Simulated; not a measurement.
# Ba2Pd4O8, PBE: a self-consistent calculation at fixed positions

Program: an electronic-structure code (development build), plane waves with its own PAW datasets. The cell is a known structure type with other elements put in, then strained and with its atoms displaced. It was generated, and needn't be a real material.

## Input

Lengths are in Å, energies in eV and positions fractional. Keys for the starting density, mixing and convergence are left out.

```yaml
crystal:
  lattice:
    - [0.025229, 6.138947, 0.009766]
    - [6.322298, 0.025229, -0.028715]
    - [3.196654, 3.074303, -4.989133]
  atoms:
    - { symbol: Ba, position: [0.359258, 0.140509, 0.773872] }
    - { symbol: Ba, position: [0.645914, 0.857664, 0.247651] }
    - { symbol: Pd, position: [0.48465, 0.497502, 0.988785] }
    - { symbol: Pd, position: [0.9896, 0.516722, 0.505104] }
    - { symbol: Pd, position: [0.007783, 0.518337, 0.981828] }
    - { symbol: Pd, position: [0.016359, 0.984868, 0.517812] }
    - { symbol: O, position: [0.308795, 0.456869, 0.364668] }
    - { symbol: O, position: [0.987105, 0.307662, 0.831975] }
    - { symbol: O, position: [0.84945, 0.175605, 0.352688] }
    - { symbol: O, position: [0.694187, 0.837868, 0.837488] }
    - { symbol: O, position: [0.653208, 0.559222, 0.63539] }
    - { symbol: O, position: [0.065596, 0.705651, 0.100992] }
    - { symbol: O, position: [0.24419, 0.812033, 0.635632] }
    - { symbol: O, position: [0.330438, 0.189404, 0.146889] }
kpoints:
  mp_grid: { grid: [4, 4, 4], shift: [0.0, 0.5, 0.0] }
magnetization:
  spin_polarized: false
scf:
  occupations: { method: fermi_dirac }
  lower_state_search: "off"
hamiltonian:
  pseudopotentials: { kind: paw }
  xc: pbe
basis:
  ecutwfc: 420
```

## Result

- Free energy: -44323.2142 eV per cell, -3165.9439 eV per atom (its zero depends on the PAW datasets)
- Energy extrapolated to zero smearing: -44322.9902 eV per cell
- Valence electrons: 140
- k-points at the start of the run: 32
- Spin: not polarised

Electrons near each atom are the smooth valence density's integral over a sphere (radii in Å: Ba 1.40, Pd 1.40, O 0.95). The spheres may overlap, only waves up to 11 Å⁻¹ are summed, and the values aren't ionic charges.

| Atom | Electrons |
|---|---|
| Ba 1 | 7.47 |
| Ba 2 | 7.48 |
| Pd 3 | 18.17 |
| Pd 4 | 17.88 |
| Pd 5 | 17.84 |
| Pd 6 | 17.95 |
| O 7 | 5.65 |
| O 8 | 5.68 |
| O 9 | 5.63 |
| O 10 | 5.67 |
| O 11 | 5.75 |
| O 12 | 5.70 |
| O 13 | 5.67 |
| O 14 | 5.81 |

Long-wave Fourier components of the smooth valence density, as its integral over the cell times exp(-iG·r), in electrons:

| h k l | d, Å | Re | Im |
|---|---|---|---|
| 0 1 1 | 5.360 | -25.8 | -3.72 |
| 0 1 0 | 5.315 | -26.4 | 5.08 |
| 1 0 0 | 5.233 | 26.4 | -5.68 |
| 1 0 1 | 5.218 | -24.1 | -1.00 |
| 0 0 1 | 4.979 | 0.16 | 6.45 |
| 1 1 1 | 4.422 | 1.16 | 6.48 |
| 1 -1 0 | 4.386 | 3.63 | -0.47 |
| 1 1 2 | 3.313 | 7.47 | 1.26 |
| 1 -1 -1 | 3.306 | -6.09 | 1.37 |
| 1 1 0 | 3.300 | -7.39 | 3.30 |
| 1 -1 1 | 3.277 | 5.78 | 0.79 |
| 0 2 1 | 3.161 | -12.6 | 1.24 |
| 2 0 1 | 3.069 | 13.4 | 3.44 |
| 0 1 2 | 2.950 | -15.6 | 1.57 |

This state isn't known to be the ground state.
